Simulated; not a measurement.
# Tm2PtSi4Al6, PBE: a self-consistent calculation at fixed positions

Program: an electronic-structure code (development build), plane waves with its own PAW datasets. The cell is a known structure type with other elements put in, then strained and with its atoms displaced. It was generated, and needn't be a real material.

## Input

Lengths are in Å, energies in eV and positions fractional. Keys for the starting density, mixing and convergence are left out.

```yaml
crystal:
  lattice:
    - [4.055469, 0.071131, -0.026385]
    - [-1.966133, 3.424813, 0.040748]
    - [-2.115066, 1.247967, 16.816958]
  atoms:
    - { symbol: Tm, position: [0.430636, 0.627908, 0.300286] }
    - { symbol: Tm, position: [0.562843, 0.444033, 0.701117] }
    - { symbol: Pt, position: [0.004087, 0.990282, 0.012307] }
    - { symbol: Si, position: [0.130199, 0.890304, 0.411661] }
    - { symbol: Si, position: [0.807749, 0.083295, 0.58377] }
    - { symbol: Si, position: [0.737966, 0.247548, 0.20415] }
    - { symbol: Si, position: [0.299261, 0.700499, 0.798575] }
    - { symbol: Al, position: [0.78797, 0.143894, 0.444185] }
    - { symbol: Al, position: [0.164539, 0.768095, 0.553347] }
    - { symbol: Al, position: [0.698301, 0.335296, 0.060644] }
    - { symbol: Al, position: [0.343846, 0.716179, 0.971283] }
    - { symbol: Al, position: [0.043773, 0.010158, 0.164098] }
    - { symbol: Al, position: [0.911549, 0.018294, 0.853372] }
kpoints:
  mp_grid: { grid: [5, 5, 1], shift: [0.5, 0.0, 0.5] }
magnetization:
  spin_polarized: false
scf:
  occupations: { method: fermi_dirac }
  lower_state_search: "off"
hamiltonian:
  pseudopotentials: { kind: paw }
  xc: pbe
basis:
  ecutwfc: 420
```

## Result

- Free energy: -44117.2444 eV per cell, -3393.6342 eV per atom (its zero depends on the PAW datasets)
- Energy extrapolated to zero smearing: -44116.8469 eV per cell
- Valence electrons: 98
- k-points at the start of the run: 13
- Spin: not polarised

Electrons near each atom are the smooth valence density's integral over a sphere (radii in Å: Tm 1.40, Pt 1.40, Si 1.40, Al 1.40). The spheres may overlap, only waves up to 11 Å⁻¹ are summed, and the values aren't ionic charges.

| Atom | Electrons |
|---|---|
| Tm 1 | 20.98 |
| Tm 2 | 20.93 |
| Pt 3 | 17.54 |
| Si 4 | 3.74 |
| Si 5 | 3.74 |
| Si 6 | 3.83 |
| Si 7 | 3.55 |
| Al 8 | 2.51 |
| Al 9 | 2.47 |
| Al 10 | 2.67 |
| Al 11 | 2.56 |
| Al 12 | 2.51 |
| Al 13 | 2.20 |

Long-wave Fourier components of the smooth valence density, as its integral over the cell times exp(-iG·r), in electrons:

| h k l | d, Å | Re | Im |
|---|---|---|---|
| 0 0 1 | 16.792 | 2.68 | -2.19 |
| 0 0 2 | 8.396 | -14.9 | -2.65 |
| 0 0 3 | 5.597 | 40.2 | -4.06 |
| 0 0 4 | 4.198 | 23.9 | -4.65 |
| 1 0 0 | 3.543 | -16.4 | 0.00 |
| 1 0 -1 | 3.519 | 30.8 | 1.81 |
| 0 1 0 | 3.446 | -11.6 | 7.41 |
| 1 -1 -1 | 3.441 | -16.3 | -7.99 |
| 0 1 1 | 3.434 | 32.2 | -7.08 |
| 1 0 1 | 3.416 | 8.51 | -2.17 |
| 1 -1 0 | 3.404 | 26.1 | 4.73 |
| 0 0 5 | 3.358 | -16.0 | -3.91 |
| 1 0 -2 | 3.354 | 26.3 | 2.05 |
| 1 -1 -2 | 3.339 | 13.1 | 0.02 |

This state isn't known to be the ground state.
